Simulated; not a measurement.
# Sr8S7, PBE: a self-consistent calculation at fixed positions

Program: an electronic-structure code (development build), plane waves with its own PAW datasets. The cell is a crystal's, with a point defect. It was generated, and needn't be a real material.

## Input

Lengths are in Å, energies in eV and positions fractional. Keys for the starting density, mixing and convergence are left out.

```yaml
crystal:
  lattice:
    - [0.0, 6.06100096, 6.06100096]
    - [6.06100096, 0.0, 6.06100096]
    - [6.06100096, 6.06100096, 0.0]
  atoms:
    - { symbol: Sr, position: [0.0, 0.0, 0.0] }
    - { symbol: Sr, position: [0.010010483, 0.010010483, 0.489989517], spin: 0.1667 }
    - { symbol: Sr, position: [0.010010483, 0.489989517, 0.010010483], spin: 0.1667 }
    - { symbol: Sr, position: [0.010010483, 0.489989517, 0.489989517], spin: 0.1667 }
    - { symbol: Sr, position: [0.489989517, 0.010010483, 0.010010483], spin: 0.1667 }
    - { symbol: Sr, position: [0.489989517, 0.010010483, 0.489989517], spin: 0.1667 }
    - { symbol: Sr, position: [0.489989517, 0.489989517, 0.010010483], spin: 0.1667 }
    - { symbol: Sr, position: [0.5, 0.5, 0.5] }
    - { symbol: S, position: [0.25, 0.25, 0.25] }
    - { symbol: S, position: [0.25, 0.25, 0.75] }
    - { symbol: S, position: [0.25, 0.75, 0.25] }
    - { symbol: S, position: [0.25, 0.75, 0.75] }
    - { symbol: S, position: [0.75, 0.25, 0.25] }
    - { symbol: S, position: [0.75, 0.25, 0.75] }
    - { symbol: S, position: [0.75, 0.75, 0.25] }
kpoints:
  mp_grid: { grid: [3, 3, 3], shift: [0.0, 0.0, 0.0] }
magnetization:
  spin_polarized: true
scf:
  occupations: { method: fermi_dirac, width: 0.0102 }
hamiltonian:
  pseudopotentials: { kind: paw }
  xc: pbe
basis:
  ecutwfc: 420
total_charge: 1
```

## Result

- Free energy: -34705.5842 eV per cell, -2313.7056 eV per atom (its zero depends on the PAW datasets)
- Energy extrapolated to zero smearing: -34705.5842 eV per cell
- Valence electrons: 121
- k-points at the start of the run: 4
- Spin: collinear
- Total spin moment of the cell: about 1.0 μB

Electrons near each atom are the smooth valence density's integral over a sphere (radii in Å: Sr 1.40, S 1.32). The spheres may overlap, only waves up to 11 Å⁻¹ are summed, and the values aren't ionic charges. The spin moments are the program's own, from other spheres that don't overlap.

| Atom | Electrons | Spin moment, μB |
|---|---|---|
| Sr 1 | 8.01 | 0.00 |
| Sr 2 | 8.01 | 0.02 |
| Sr 3 | 8.01 | 0.02 |
| Sr 4 | 8.01 | 0.02 |
| Sr 5 | 8.01 | 0.02 |
| Sr 6 | 8.01 | 0.02 |
| Sr 7 | 8.01 | 0.02 |
| Sr 8 | 8.01 | 0.00 |
| S 9 | 5.42 | 0.01 |
| S 10 | 5.33 | 0.01 |
| S 11 | 5.33 | 0.01 |
| S 12 | 5.33 | 0.01 |
| S 13 | 5.33 | 0.01 |
| S 14 | 5.33 | 0.01 |
| S 15 | 5.33 | 0.01 |

Long-wave Fourier components of the smooth valence density, as its integral over the cell times exp(-iG·r), in electrons:

| h k l | d, Å | Re | Im |
|---|---|---|---|
| 0 0 1 | 6.999 | 0.00 | -8.43 |
| 0 1 0 | 6.999 | 0.00 | -8.43 |
| 1 0 0 | 6.999 | 0.00 | -8.43 |
| 1 1 1 | 6.999 | 0.00 | 8.43 |
| 0 1 1 | 6.061 | 5.11 | 0.00 |
| 1 0 1 | 6.061 | 5.11 | 0.00 |
| 1 1 0 | 6.061 | 5.11 | 0.00 |
| 0 1 -1 | 4.286 | -3.97 | 0.00 |
| 1 0 -1 | 4.286 | -3.97 | 0.00 |
| 1 1 2 | 4.286 | -3.97 | 0.00 |
| 1 2 1 | 4.286 | -3.97 | 0.00 |
| 1 -1 0 | 4.286 | -3.97 | 0.00 |
| 2 1 1 | 4.286 | -3.97 | 0.00 |
| 0 1 2 | 3.655 | 0.00 | 2.86 |

This state isn't known to be the ground state.
